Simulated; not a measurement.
# S4Ho2, r2SCAN: a self-consistent calculation at fixed positions

Program: an electronic-structure code (development build), plane waves with its own PAW datasets. The cell is a known structure type with other elements put in, at an estimated volume. It was generated, and needn't be a real material.

## Input

Lengths are in Å, energies in eV and positions fractional. Keys for the starting density, mixing and convergence are left out.

```yaml
crystal:
  lattice:
    - [3.975237, 0.0, 0.0]
    - [0.0, 3.975237, 0.0]
    - [0.0, 0.0, 7.937625]
  atoms:
    - { symbol: S, position: [0.0, 0.0, 0.0] }
    - { symbol: S, position: [0.5, 0.5, 0.0] }
    - { symbol: Ho, position: [0.0, 0.5, 0.273] }
    - { symbol: Ho, position: [0.5, 0.0, 0.727] }
    - { symbol: S, position: [0.0, 0.5, 0.636] }
    - { symbol: S, position: [0.5, 0.0, 0.364] }
kpoints:
  mp_grid: { grid: [5, 5, 3], shift: [0.5, 0.5, 0.5] }
magnetization:
  spin_polarized: false
scf:
  occupations: { method: fermi_dirac, width: 0.0303 }
  lower_state_search: standard
hamiltonian:
  pseudopotentials: { kind: paw }
  xc: r2scan
basis:
  ecutwfc: 500
```

## Result

- Free energy: -26289.0453 eV per cell, -4381.5076 eV per atom (its zero depends on the PAW datasets)
- Energy extrapolated to zero smearing: -26288.9742 eV per cell
- Valence electrons: 66
- k-points at the start of the run: 38 (the crystal's symmetry wasn't imposed)
- Spin: not polarised

Electrons near each atom are the smooth valence density's integral over a sphere (radii in Å: S 1.32, Ho 1.40). The spheres may overlap, only waves up to 11 Å⁻¹ are summed, and the values aren't ionic charges.

| Atom | Electrons |
|---|---|
| S 1 | 5.16 |
| S 2 | 5.15 |
| Ho 3 | 18.77 |
| Ho 4 | 18.77 |
| S 5 | 5.35 |
| S 6 | 5.35 |

Long-wave Fourier components of the smooth valence density, as its integral over the cell times exp(-iG·r), in electrons:

| h k l | d, Å | Re | Im |
|---|---|---|---|
| 0 0 1 | 7.938 | -2.02 | 0.00 |
| 0 0 2 | 3.969 | -24.0 | 0.00 |
| 0 1 1 | 3.554 | 0.00 | 24.4 |
| 0 1 -1 | 3.554 | 0.00 | -24.4 |
| 1 0 1 | 3.554 | 0.00 | -24.4 |
| 1 0 -1 | 3.554 | 0.00 | 24.4 |
| 1 1 0 | 2.811 | -25.9 | 0.00 |
| 1 -1 0 | 2.811 | -25.9 | 0.00 |
| 0 1 2 | 2.809 | 0.00 | -2.62 |
| 0 1 -2 | 2.809 | 0.00 | 2.62 |
| 1 0 2 | 2.809 | 0.00 | 2.62 |
| 1 0 -2 | 2.809 | 0.00 | -2.62 |
| 1 1 1 | 2.650 | 10.3 | 0.00 |
| 1 1 -1 | 2.650 | 10.3 | 0.00 |

This state isn't known to be the ground state.
